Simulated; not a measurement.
# Mn2O2Sn2Ge, a composed functional: a self-consistent calculation at fixed positions

Program: an electronic-structure code (development build), plane waves with its own PAW datasets. The cell is a crystal's, with a point defect. It was generated, and needn't be a real material.

## Input

Lengths are in Å, energies in eV and positions fractional. Keys for the starting density, mixing and convergence are left out.

```yaml
crystal:
  lattice:
    - [4.371623, 0.083453, -0.041086]
    - [0.083453, 4.031557, 0.04395]
    - [-0.072311, 0.077351, 7.650584]
  atoms:
    - { symbol: Mn, position: [0.975729, 0.992234, 0.011048] }
    - { symbol: Mn, position: [0.539176, 0.500131, 0.015207] }
    - { symbol: O, position: [0.489556, 0.012549, 0.67449] }
    - { symbol: O, position: [0.036015, 0.479718, 0.342342] }
    - { symbol: Sn, position: [0.49914, 0.961833, 0.171109] }
    - { symbol: Sn, position: [0.980821, 0.496717, 0.815872] }
    - { symbol: Ge, position: [0.089739, 0.872947, 0.540312] }
kpoints:
  mp_grid: { grid: [4, 5, 3], shift: [0.5, 0.0, 0.5] }
magnetization:
  spin_polarized: false
scf:
  occupations: { method: methfessel_paxton, width: 0.0256 }
  lower_state_search: "off"
hamiltonian:
  pseudopotentials: { kind: paw }
  xc: { exchange: r2scan, correlation: pbe }
basis:
  ecutwfc: 500
```

## Result

- Free energy: -25309.4072 eV per cell, -3615.6296 eV per atom (its zero depends on the PAW datasets)
- Energy extrapolated to zero smearing: -25309.4072 eV per cell
- Valence electrons: 84
- k-points at the start of the run: 30
- Spin: not polarised

Electrons near each atom are the smooth valence density's integral over a sphere (radii in Å: Mn 1.40, O 0.95, Sn 1.40, Ge 1.40). The spheres may overlap, only waves up to 11 Å⁻¹ are summed, and the values aren't ionic charges.

| Atom | Electrons |
|---|---|
| Mn 1 | 14.59 |
| Mn 2 | 14.71 |
| O 3 | 5.42 |
| O 4 | 5.36 |
| Sn 5 | 12.56 |
| Sn 6 | 12.41 |
| Ge 7 | 12.52 |

Long-wave Fourier components of the smooth valence density, as its integral over the cell times exp(-iG·r), in electrons:

| h k l | d, Å | Re | Im |
|---|---|---|---|
| 0 0 1 | 7.648 | 20.7 | 1.70 |
| 1 0 0 | 4.368 | 9.55 | -1.34 |
| 0 1 0 | 4.029 | 7.26 | 9.51 |
| 1 0 -1 | 3.825 | -9.73 | 0.20 |
| 0 0 2 | 3.824 | 15.9 | -9.62 |
| 1 0 1 | 3.762 | -9.51 | 22.5 |
| 0 1 1 | 3.596 | -5.89 | -10.8 |
| 0 1 -1 | 3.533 | -5.93 | 0.56 |
| 1 1 0 | 3.022 | 4.67 | -0.80 |
| 1 0 -2 | 2.906 | 8.82 | -17.0 |
| 1 -1 0 | 2.904 | -1.98 | -8.75 |
| 1 0 2 | 2.850 | 5.12 | 16.1 |
| 1 1 1 | 2.813 | 7.29 | -4.30 |
| 1 1 -1 | 2.808 | 9.36 | -4.08 |

This state isn't known to be the ground state.
